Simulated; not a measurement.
# H8Ca4, PBE: a self-consistent calculation at fixed positions

Program: an electronic-structure code (development build), plane waves with its own PAW datasets. The cell is disordered. It was generated, and needn't be a real material.

## Input

Lengths are in Å, energies in eV and positions fractional. Keys for the starting density, mixing and convergence are left out.

```yaml
crystal:
  lattice:
    - [6.133139, -1.497154, 1.734461]
    - [1.231716, 5.551303, -0.287343]
    - [0.215326, -0.02924, 4.474635]
  atoms:
    - { symbol: H, position: [0.143034, 0.564596, 0.329431] }
    - { symbol: H, position: [0.959888, 0.178614, 0.897662] }
    - { symbol: H, position: [0.754778, 0.810913, 0.263531] }
    - { symbol: H, position: [0.533942, 0.45369, 0.066943] }
    - { symbol: Ca, position: [0.545709, 0.912212, 0.961229] }
    - { symbol: Ca, position: [0.735415, 0.45758, 0.502487] }
    - { symbol: Ca, position: [0.211979, 0.48753, 0.793746] }
    - { symbol: Ca, position: [0.052283, 0.018689, 0.366292] }
    - { symbol: H, position: [0.048222, 0.902531, 0.862047] }
    - { symbol: H, position: [0.912701, 0.757243, 0.758567] }
    - { symbol: H, position: [0.370677, 0.322027, 0.267506] }
    - { symbol: H, position: [0.845917, 0.410128, 0.958924] }
kpoints:
  mp_grid: { grid: [3, 3, 4], shift: [0.5, 0.5, 0.5] }
magnetization:
  spin_polarized: false
scf:
  occupations: { method: fermi_dirac }
  lower_state_search: "off"
hamiltonian:
  pseudopotentials: { kind: paw }
  xc: pbe
basis:
  ecutwfc: 420
```

## Result

- Free energy: -7392.9818 eV per cell, -616.0818 eV per atom (its zero depends on the PAW datasets)
- Energy extrapolated to zero smearing: -7392.9267 eV per cell
- Valence electrons: 48
- k-points at the start of the run: 18
- Spin: not polarised

Electrons near each atom are the smooth valence density's integral over a sphere (radii in Å: H 0.66, Ca 1.40). The spheres may overlap, only waves up to 11 Å⁻¹ are summed, and the values aren't ionic charges.

| Atom | Electrons |
|---|---|
| H 1 | 0.61 |
| H 2 | 0.59 |
| H 3 | 0.62 |
| H 4 | 0.57 |
| Ca 5 | 8.40 |
| Ca 6 | 8.49 |
| Ca 7 | 8.48 |
| Ca 8 | 8.50 |
| H 9 | 0.57 |
| H 10 | 0.61 |
| H 11 | 0.58 |
| H 12 | 0.60 |

Long-wave Fourier components of the smooth valence density, as the integral over the cell of the density times exp(-iG·r), in electrons:

| h k l | d, Å | Re | Im |
|---|---|---|---|
| 1 0 0 | 6.221 | 3.39 | 0.79 |
| 0 1 0 | 5.686 | -2.40 | 0.97 |
| 0 0 1 | 4.255 | -0.75 | 2.76 |
| 1 -1 0 | 4.240 | 1.99 | 2.86 |
| 1 0 1 | 4.165 | -5.65 | -6.76 |
| 1 1 0 | 4.155 | 0.10 | -3.25 |
| 0 1 -1 | 3.470 | 6.10 | 12.1 |
| 1 -1 1 | 3.444 | -13.6 | 5.58 |
| 0 1 1 | 3.346 | 3.67 | -3.64 |
| 1 1 1 | 3.282 | -15.5 | 0.04 |
| 2 0 0 | 3.111 | -0.58 | -9.38 |
| 1 0 -1 | 3.093 | -10.3 | -1.32 |
| 2 0 1 | 2.991 | 7.05 | -5.01 |
| 0 2 0 | 2.843 | 17.2 | 8.67 |

This state isn't known to be the ground state.
